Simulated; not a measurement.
# Zn2CaS2, a composed functional: a self-consistent calculation at fixed positions

Program: an electronic-structure code (development build), plane waves with its own PAW datasets. The cell is a slab in vacuum. It was generated, and needn't be a real material.

## Input

Lengths are in Å, energies in eV and positions fractional. Keys for the starting density, mixing and convergence are left out.

```yaml
crystal:
  lattice:
    - [4.240329, 0.0, 0.0]
    - [-0.286333, 7.314886, 0.0]
    - [0.0, 0.0, 15.05917]
  atoms:
    - { symbol: Zn, position: [0.221984, 0.614722, 0.214333] }
    - { symbol: Zn, position: [0.250573, 0.352883, 0.029282] }
    - { symbol: Ca, position: [0.752082, 0.005897, 0.137291] }
    - { symbol: S, position: [0.221481, 0.258901, 0.205025] }
    - { symbol: S, position: [0.264847, 0.758516, 0.038221] }
kpoints:
  mp_grid: { grid: [4, 3, 1], shift: [0.0, 0.5, 0.0] }
magnetization:
  spin_polarized: false
scf:
  occupations: { method: methfessel_paxton, width: 0.0323 }
  lower_state_search: "off"
hamiltonian:
  pseudopotentials: { kind: paw }
  xc: { exchange: rpw86, correlation: none }
basis:
  ecutwfc: 420
```

## Result

- Free energy: -10233.9637 eV per cell, -2046.7927 eV per atom (its zero depends on the PAW datasets)
- Energy extrapolated to zero smearing: -10233.9640 eV per cell
- Valence electrons: 46
- k-points at the start of the run: 7
- Spin: not polarised

Electrons near each atom are the smooth valence density's integral over a sphere (radii in Å: Zn 1.40, Ca 1.40, S 1.32). The spheres may overlap, only waves up to 11 Å⁻¹ are summed, and the values aren't ionic charges.

| Atom | Electrons |
|---|---|
| Zn 1 | 10.82 |
| Zn 2 | 10.78 |
| Ca 3 | 8.27 |
| S 4 | 5.13 |
| S 5 | 5.01 |

Long-wave Fourier components of the smooth valence density, as its integral over the cell times exp(-iG·r), in electrons:

| h k l | d, Å | Re | Im |
|---|---|---|---|
| 0 0 1 | 15.059 | 27.7 | -27.8 |
| 0 0 2 | 7.530 | -0.71 | -22.6 |
| 0 1 0 | 7.315 | -6.41 | -1.84 |
| 0 1 1 | 6.580 | -1.27 | -0.40 |
| 0 1 -1 | 6.580 | -4.01 | -6.53 |
| 0 1 2 | 5.247 | -0.14 | -7.57 |
| 0 1 -2 | 5.247 | 1.08 | -3.66 |
| 0 0 3 | 5.020 | -4.09 | -1.35 |
| 1 0 0 | 4.237 | 2.12 | -20.4 |
| 0 1 3 | 4.139 | -9.81 | -10.9 |
| 0 1 -3 | 4.139 | -2.15 | 2.23 |
| 1 0 1 | 4.079 | -10.2 | -14.3 |
| 1 0 -1 | 4.079 | 10.7 | -9.67 |
| 0 0 4 | 3.765 | 9.96 | 3.32 |

This state isn't known to be the ground state.
